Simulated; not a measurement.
# Lu4Li4O4, PBE: a self-consistent calculation at fixed positions

Program: an electronic-structure code (development build), plane waves with its own PAW datasets. The cell is disordered. It was generated, and needn't be a real material.

## Input

Lengths are in Å, energies in eV and positions fractional. Keys for the starting density, mixing and convergence are left out.

```yaml
crystal:
  lattice:
    - [5.652471, 1.055208, 0.915534]
    - [-0.161207, 4.92929, -0.906868]
    - [-0.539526, -0.038964, 6.512746]
  atoms:
    - { symbol: Lu, position: [0.945243, 0.271416, 0.186614] }
    - { symbol: Lu, position: [0.310569, 0.865857, 0.865586] }
    - { symbol: Lu, position: [0.228572, 0.777995, 0.32308] }
    - { symbol: Lu, position: [0.77282, 0.464946, 0.79223] }
    - { symbol: Li, position: [0.717908, 0.81758, 0.174927] }
    - { symbol: Li, position: [0.490599, 0.301722, 0.09063] }
    - { symbol: Li, position: [0.500158, 0.142736, 0.54722] }
    - { symbol: Li, position: [0.858106, 0.913492, 0.627137] }
    - { symbol: O, position: [0.194954, 0.332828, 0.848263] }
    - { symbol: O, position: [0.590072, 0.459706, 0.396793] }
    - { symbol: O, position: [0.288715, 0.311168, 0.359355] }
    - { symbol: O, position: [0.152338, 0.157794, 0.61554] }
kpoints:
  mp_grid: { grid: [3, 4, 3], shift: [0.0, 0.5, 0.0] }
magnetization:
  spin_polarized: false
scf:
  occupations: { method: fermi_dirac }
  lower_state_search: "off"
hamiltonian:
  pseudopotentials: { kind: paw }
  xc: pbe
basis:
  ecutwfc: 420
```

## Result

- Free energy: -62014.3100 eV per cell, -5167.8592 eV per atom (its zero depends on the PAW datasets)
- Energy extrapolated to zero smearing: -62014.1854 eV per cell
- Valence electrons: 136
- k-points at the start of the run: 18
- Spin: not polarised

Electrons near each atom are the smooth valence density's integral over a sphere (radii in Å: Lu 1.40, Li 1.40, O 0.95). The spheres may overlap, only waves up to 11 Å⁻¹ are summed, and the values aren't ionic charges.

| Atom | Electrons |
|---|---|
| Lu 1 | 22.97 |
| Lu 2 | 22.89 |
| Lu 3 | 22.92 |
| Lu 4 | 22.86 |
| Li 5 | 2.87 |
| Li 6 | 3.20 |
| Li 7 | 3.24 |
| Li 8 | 2.91 |
| O 9 | 5.52 |
| O 10 | 5.49 |
| O 11 | 5.55 |
| O 12 | 5.56 |

Long-wave Fourier components of the smooth valence density, as its integral over the cell times exp(-iG·r), in electrons:

| h k l | d, Å | Re | Im |
|---|---|---|---|
| 0 0 1 | 6.392 | 9.78 | -3.12 |
| 1 0 0 | 5.753 | 13.7 | -20.8 |
| 0 1 0 | 4.884 | -8.90 | -5.11 |
| 1 0 1 | 4.505 | -7.93 | -8.67 |
| 0 1 -1 | 4.306 | 5.28 | 0.99 |
| 1 0 -1 | 4.079 | 15.7 | 18.9 |
| 1 1 0 | 3.999 | 25.4 | -53.3 |
| 0 1 1 | 3.562 | -4.85 | -6.04 |
| 1 1 -1 | 3.536 | -18.8 | -4.32 |
| 1 -1 0 | 3.498 | -31.1 | -13.5 |
| 1 -1 1 | 3.364 | 11.5 | 7.70 |
| 1 1 1 | 3.261 | 12.7 | -35.4 |
| 0 0 2 | 3.196 | -39.7 | 30.4 |
| 0 1 -2 | 2.950 | 44.0 | 7.40 |

This state isn't known to be the ground state.
